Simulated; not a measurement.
# ScIn2Co2, r2SCAN: a self-consistent calculation at fixed positions

Program: an electronic-structure code (development build), plane waves with its own PAW datasets. The cell is a known structure type with other elements put in, at an estimated volume. It was generated, and needn't be a real material.

## Input

Lengths are in Å, energies in eV and positions fractional. Keys for the starting density, mixing and convergence are left out.

```yaml
crystal:
  lattice:
    - [0.0, 4.100293, 0.0]
    - [4.100293, 0.0, 0.0]
    - [2.050146, 2.050146, -5.143224]
  atoms:
    - { symbol: Sc, position: [0.0, 0.0, 0.0] }
    - { symbol: In, position: [0.38, 0.38, 0.24] }
    - { symbol: In, position: [0.62, 0.62, 0.76] }
    - { symbol: Co, position: [0.75, 0.25, 0.5] }
    - { symbol: Co, position: [0.25, 0.75, 0.5] }
kpoints:
  mp_grid: { grid: [5, 5, 4], shift: [0.0, 0.0, 0.0] }
magnetization:
  spin_polarized: false
scf:
  occupations: { method: fermi_dirac }
  lower_state_search: "off"
hamiltonian:
  pseudopotentials: { kind: paw }
  xc: r2scan
basis:
  ecutwfc: 500
```

## Result

- Free energy: -23625.8498 eV per cell, -4725.1700 eV per atom (its zero depends on the PAW datasets)
- Energy extrapolated to zero smearing: -23625.7839 eV per cell
- Valence electrons: 71
- k-points at the start of the run: 33
- Spin: not polarised

Electrons near each atom are the smooth valence density's integral over a sphere (radii in Å: Sc 1.40, In 1.40, Co 1.39). The spheres may overlap, only waves up to 11 Å⁻¹ are summed, and the values aren't ionic charges.

| Atom | Electrons |
|---|---|
| Sc 1 | 9.32 |
| In 2 | 12.02 |
| In 3 | 12.02 |
| Co 4 | 16.81 |
| Co 5 | 16.81 |

Long-wave Fourier components of the smooth valence density, as its integral over the cell times exp(-iG·r), in electrons:

| h k l | d, Å | Re | Im |
|---|---|---|---|
| 0 0 1 | 5.143 | -20.5 | 0.00 |
| 0 1 0 | 3.809 | -5.78 | 0.00 |
| 0 1 1 | 3.809 | -5.78 | 0.00 |
| 1 0 0 | 3.809 | -5.78 | 0.00 |
| 1 0 1 | 3.809 | -5.78 | 0.00 |
| 1 1 1 | 2.899 | -4.10 | 0.00 |
| 1 -1 0 | 2.899 | -4.10 | 0.00 |
| 0 1 2 | 2.630 | 14.0 | 0.00 |
| 0 1 -1 | 2.630 | 14.0 | 0.00 |
| 1 0 2 | 2.630 | 14.0 | 0.00 |
| 1 0 -1 | 2.630 | 14.0 | 0.00 |
| 0 0 2 | 2.572 | 15.5 | 0.00 |
| 1 1 0 | 2.526 | 28.9 | 0.00 |
| 1 -1 1 | 2.526 | 28.9 | 0.00 |

This state isn't known to be the ground state.
